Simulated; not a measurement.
# Zn5La, a composed functional: a self-consistent calculation at fixed positions

Program: an electronic-structure code (development build), plane waves with its own PAW datasets. The cell is strained, with displaced atoms. It was generated, and needn't be a real material.

## Input

Lengths are in Å, energies in eV and positions fractional. Keys for the starting density, mixing and convergence are left out.

```yaml
crystal:
  lattice:
    - [2.717084, 4.731105, 0.015836]
    - [-2.703561, 4.723297, 0.002245]
    - [0.010582, 0.008128, 4.230891]
  atoms:
    - { symbol: Zn, position: [0.340309, 0.351734, 0.010656] }
    - { symbol: Zn, position: [0.643228, 0.662114, 0.011881] }
    - { symbol: La, position: [0.994139, 0.015486, 0.012022] }
    - { symbol: Zn, position: [0.517014, 0.49267, 0.498567] }
    - { symbol: Zn, position: [0.491814, 0.007083, 0.518465] }
    - { symbol: Zn, position: [0.007413, 0.490435, 0.488484] }
kpoints:
  mp_grid: { grid: [4, 4, 4], shift: [0.5, 0.0, 0.0] }
magnetization:
  spin_polarized: false
scf:
  occupations: { method: fermi_dirac }
  lower_state_search: "off"
hamiltonian:
  pseudopotentials: { kind: paw }
  xc:
    exchange: { pbe: { weight: 1.0, kappa: 0.713, mu: 0.1448 } }
    correlation: pbe
basis:
  ecutwfc: 420
```

## Result

- Free energy: -22597.8152 eV per cell, -3766.3025 eV per atom (its zero depends on the PAW datasets)
- Energy extrapolated to zero smearing: -22597.7700 eV per cell
- Valence electrons: 71
- k-points at the start of the run: 32
- Spin: not polarised

Electrons near each atom are the smooth valence density's integral over a sphere (radii in Å: Zn 1.40, La 1.40). The spheres may overlap, only waves up to 11 Å⁻¹ are summed, and the values aren't ionic charges.

| Atom | Electrons |
|---|---|
| Zn 1 | 11.40 |
| Zn 2 | 11.40 |
| La 3 | 8.18 |
| Zn 4 | 11.46 |
| Zn 5 | 11.33 |
| Zn 6 | 11.34 |

Long-wave Fourier components of the smooth valence density, as its integral over the cell times exp(-iG·r), in electrons:

| h k l | d, Å | Re | Im |
|---|---|---|---|
| 1 1 0 | 4.727 | -10.3 | -1.33 |
| 1 0 0 | 4.708 | -15.0 | -0.26 |
| 0 1 0 | 4.697 | -14.7 | -1.73 |
| 0 0 1 | 4.231 | -3.59 | -1.53 |
| 1 1 1 | 3.159 | 6.75 | 0.05 |
| 1 0 1 | 3.157 | 2.89 | -1.61 |
| 0 1 -1 | 3.147 | 3.17 | -0.77 |
| 1 1 -1 | 3.147 | 6.91 | 0.75 |
| 0 1 1 | 3.140 | 3.26 | 3.38 |
| 1 0 -1 | 3.137 | 2.73 | 0.71 |
| 2 1 0 | 2.728 | 10.7 | 2.92 |
| 1 2 0 | 2.721 | 10.7 | -0.06 |
| 1 -1 0 | 2.710 | 11.0 | 0.82 |
| 2 2 0 | 2.364 | 13.0 | -1.05 |

This state isn't known to be the ground state.
